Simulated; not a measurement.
# Tm2Te2, r2SCAN +U: a self-consistent calculation at fixed positions

Program: an electronic-structure code (development build), plane waves with its own PAW datasets. The cell is a known structure type with other elements put in, at an estimated volume. It was generated, and needn't be a real material.

## Input

Lengths are in Å, energies in eV and positions fractional. Keys for the starting density, mixing and convergence are left out.

```yaml
crystal:
  lattice:
    - [3.22049648, 3.22049648, 0.0]
    - [-3.22049648, 3.22049648, 0.0]
    - [0.0, 0.0, 6.44099297]
  atoms:
    - { symbol: Tm, position: [0.0, 0.0, 0.0], spin: 1.0 }
    - { symbol: Tm, position: [0.5, 0.5, 0.5], spin: -1.0 }
    - { symbol: Te, position: [0.0, 0.0, 0.5] }
    - { symbol: Te, position: [0.5, 0.5, 0.0] }
kpoints:
  mp_grid: { grid: [4, 4, 3], shift: [0.5, 0.5, 0.5] }
magnetization:
  spin_polarized: true
scf:
  occupations: { method: fermi_dirac, width: 0.042 }
hamiltonian:
  pseudopotentials: { kind: paw }
  xc: r2scan
  hubbard:
    projectors: all-electron-ortho-atomic
    sites: [{ species: Tm, l: f, u_eff: 7.18 }]
basis:
  ecutwfc: 500
```

## Result

- Free energy: -39841.6628 eV per cell, -9960.4157 eV per atom (its zero depends on the PAW datasets)
- Energy extrapolated to zero smearing: -39841.6628 eV per cell
- Valence electrons: 78
- k-points at the start of the run: 6
- Spin: collinear
- Total spin moment of the cell: about 0.0 μB

Electrons near each atom are the smooth valence density's integral over a sphere (radii in Å: Tm 1.40, Te 1.40). The spheres may overlap, only waves up to 11 Å⁻¹ are summed, and the values aren't ionic charges. The spin moments are the program's own, from other spheres that don't overlap.

| Atom | Electrons | Spin moment, μB |
|---|---|---|
| Tm 1 | 20.81 | 1.01 |
| Tm 2 | 20.81 | -1.01 |
| Te 3 | 14.29 | 0.00 |
| Te 4 | 14.29 | 0.00 |

Long-wave Fourier components of the smooth valence density, as its integral over the cell times exp(-iG·r), in electrons:

| h k l | d, Å | Re | Im |
|---|---|---|---|
| 0 1 1 | 3.719 | 12.9 | 0.00 |
| 0 1 -1 | 3.719 | 12.9 | 0.00 |
| 1 0 1 | 3.719 | 12.9 | 0.00 |
| 1 0 -1 | 3.719 | 12.9 | 0.00 |
| 0 0 2 | 3.220 | 53.1 | 0.00 |
| 1 1 0 | 3.220 | 53.1 | 0.00 |
| 1 -1 0 | 3.220 | 53.1 | 0.00 |
| 1 1 2 | 2.277 | 40.5 | 0.00 |
| 1 1 -2 | 2.277 | 40.5 | 0.00 |
| 1 -1 2 | 2.277 | 40.5 | 0.00 |
| 1 -1 -2 | 2.277 | 40.5 | 0.00 |
| 0 2 0 | 2.277 | 40.5 | 0.00 |
| 2 0 0 | 2.277 | 40.5 | 0.00 |
| 0 1 3 | 1.942 | 11.7 | 0.00 |

This state isn't known to be the ground state. An open f shell has many self-consistent states, and a run often ends in a higher one.
